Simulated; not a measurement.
# ThAu2In, a composed functional: a self-consistent calculation at fixed positions

Program: an electronic-structure code (development build), plane waves with its own PAW datasets. The cell is strained, with displaced atoms. It was generated, and needn't be a real material.

## Input

Lengths are in Å, energies in eV and positions fractional. Keys for the starting density, mixing and convergence are left out.

```yaml
crystal:
  lattice:
    - [-0.002753, 3.533066, 3.479701]
    - [3.456434, -0.004878, 3.481827]
    - [3.450462, 3.529218, 0.001095]
  atoms:
    - { symbol: Th, position: [0.472286, 0.479304, 0.502436] }
    - { symbol: Au, position: [0.243318, 0.273784, 0.260798] }
    - { symbol: Au, position: [0.755647, 0.792299, 0.718726] }
    - { symbol: In, position: [0.012629, 0.991561, 0.00054] }
kpoints:
  mp_grid: { grid: [5, 5, 5], shift: [0.0, 0.5, 0.0] }
magnetization:
  spin_polarized: false
scf:
  occupations: { method: fermi_dirac }
  lower_state_search: "off"
hamiltonian:
  pseudopotentials: { kind: paw }
  xc:
    exchange: { pbe: { weight: 1.0, kappa: 0.462, mu: 0.2427 } }
    correlation: { pbe: { weight: 1.0, beta: 0.0601 } }
basis:
  ecutwfc: 420
```

## Result

- Free energy: -45199.0359 eV per cell, -11299.7590 eV per atom (its zero depends on the PAW datasets)
- Energy extrapolated to zero smearing: -45199.0040 eV per cell
- Valence electrons: 63
- k-points at the start of the run: 63
- Spin: not polarised

Electrons near each atom are the smooth valence density's integral over a sphere (radii in Å: Th 1.40, Au 1.40, In 1.40). The spheres may overlap, only waves up to 11 Å⁻¹ are summed, and the values aren't ionic charges.

| Atom | Electrons |
|---|---|
| Th 1 | 8.68 |
| Au 2 | 18.03 |
| Au 3 | 18.03 |
| In 4 | 11.57 |

Long-wave Fourier components of the smooth valence density, as its integral over the cell times exp(-iG·r), in electrons:

| h k l | d, Å | Re | Im |
|---|---|---|---|
| 0 1 0 | 4.034 | 4.90 | -0.67 |
| 1 0 0 | 4.030 | 4.40 | -1.82 |
| 1 1 1 | 4.026 | 4.50 | -2.21 |
| 0 0 1 | 4.025 | -0.55 | -0.17 |
| 1 0 1 | 3.534 | -12.8 | -1.67 |
| 1 1 0 | 3.480 | -12.4 | 6.66 |
| 0 1 1 | 3.455 | -12.5 | 4.75 |
| 0 1 -1 | 2.480 | 26.7 | -4.39 |
| 2 1 1 | 2.479 | 27.2 | -2.28 |
| 1 -1 0 | 2.473 | 27.2 | 3.30 |
| 1 1 2 | 2.467 | 27.2 | -1.01 |
| 1 2 1 | 2.453 | 26.0 | -5.43 |
| 1 0 -1 | 2.451 | 26.9 | -1.18 |
| 1 -1 1 | 2.125 | 1.46 | -1.37 |

This state isn't known to be the ground state.
